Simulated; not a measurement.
# Ge4Ni4Y4, a composed functional +U: a self-consistent calculation at fixed positions

Program: an electronic-structure code (development build), plane waves with its own PAW datasets. The cell is a known structure type with other elements put in, at an estimated volume. It was generated, and needn't be a real material.

## Input

Lengths are in Å, energies in eV and positions fractional. Keys for the starting density, mixing and convergence are left out.

```yaml
crystal:
  lattice:
    - [6.878272, 0.0, 0.0]
    - [0.0, 4.287955, 0.0]
    - [0.0, 0.0, 7.398842]
  atoms:
    - { symbol: Ge, position: [0.301, 0.25, 0.41] }
    - { symbol: Ge, position: [0.199, 0.75, 0.91] }
    - { symbol: Ge, position: [0.801, 0.25, 0.09] }
    - { symbol: Ge, position: [0.699, 0.75, 0.59] }
    - { symbol: Ni, position: [0.199, 0.25, 0.09] }
    - { symbol: Ni, position: [0.301, 0.75, 0.59] }
    - { symbol: Ni, position: [0.699, 0.25, 0.41] }
    - { symbol: Ni, position: [0.801, 0.75, 0.91] }
    - { symbol: "Y", position: [0.0, 0.25, 0.7] }
    - { symbol: "Y", position: [0.5, 0.75, 0.2] }
    - { symbol: "Y", position: [0.5, 0.25, 0.8] }
    - { symbol: "Y", position: [0.0, 0.75, 0.3] }
kpoints:
  mp_grid: { grid: [3, 4, 3], shift: [0.0, 0.0, 0.0] }
magnetization:
  spin_polarized: false
scf:
  occupations: { method: fermi_dirac }
  lower_state_search: "off"
hamiltonian:
  pseudopotentials: { kind: paw }
  xc: { exchange: r2scan, correlation: pbesol }
  hubbard:
    projectors: all-electron-ortho-atomic
    sites: [{ species: Ni, l: d, u_eff: 4.3 }]
basis:
  ecutwfc: 500
```

## Result

- Free energy: -56099.8022 eV per cell, -4674.9835 eV per atom (its zero depends on the PAW datasets)
- Energy extrapolated to zero smearing: -56099.7033 eV per cell
- Valence electrons: 172
- k-points at the start of the run: 12
- Spin: not polarised

Electrons near each atom are the smooth valence density's integral over a sphere (radii in Å: Ge 1.40, Ni 1.38, Y 1.40). The spheres may overlap, only waves up to 11 Å⁻¹ are summed, and the values aren't ionic charges.

| Atom | Electrons |
|---|---|
| Ge 1 | 13.24 |
| Ge 2 | 13.24 |
| Ge 3 | 13.24 |
| Ge 4 | 13.24 |
| Ni 5 | 17.86 |
| Ni 6 | 17.86 |
| Ni 7 | 17.86 |
| Ni 8 | 17.86 |
| Y 9 | 8.86 |
| Y 10 | 8.86 |
| Y 11 | 8.86 |
| Y 12 | 8.86 |

Eigenvalues of the Hubbard occupation matrices (for one spin):

- Ni 5 3d: 0.85 0.89 0.90 0.94 0.94
- Ni 6 3d: 0.85 0.89 0.90 0.94 0.94
- Ni 7 3d: 0.85 0.89 0.90 0.94 0.94
- Ni 8 3d: 0.85 0.89 0.90 0.94 0.94

Long-wave Fourier components of the smooth valence density, as its integral over the cell times exp(-iG·r), in electrons:

| h k l | d, Å | Re | Im |
|---|---|---|---|
| 1 0 1 | 5.038 | 20.2 | 0.00 |
| 1 0 -1 | 5.038 | 20.2 | 0.00 |
| 0 1 1 | 3.710 | -30.9 | 0.00 |
| 0 1 -1 | 3.710 | 30.9 | 0.00 |
| 0 0 2 | 3.699 | 23.0 | 0.00 |
| 2 0 0 | 3.439 | -56.4 | 0.00 |
| 1 1 1 | 3.265 | -13.1 | 0.00 |
| 1 1 -1 | 3.265 | -13.1 | 0.00 |
| 1 -1 1 | 3.265 | 13.1 | 0.00 |
| 1 -1 -1 | 3.265 | 13.1 | 0.00 |
| 1 0 2 | 3.258 | -14.1 | 0.00 |
| 1 0 -2 | 3.258 | 14.1 | 0.00 |
| 2 0 1 | 3.119 | -5.13 | 0.00 |
| 2 0 -1 | 3.119 | 5.13 | 0.00 |

This state isn't known to be the ground state.
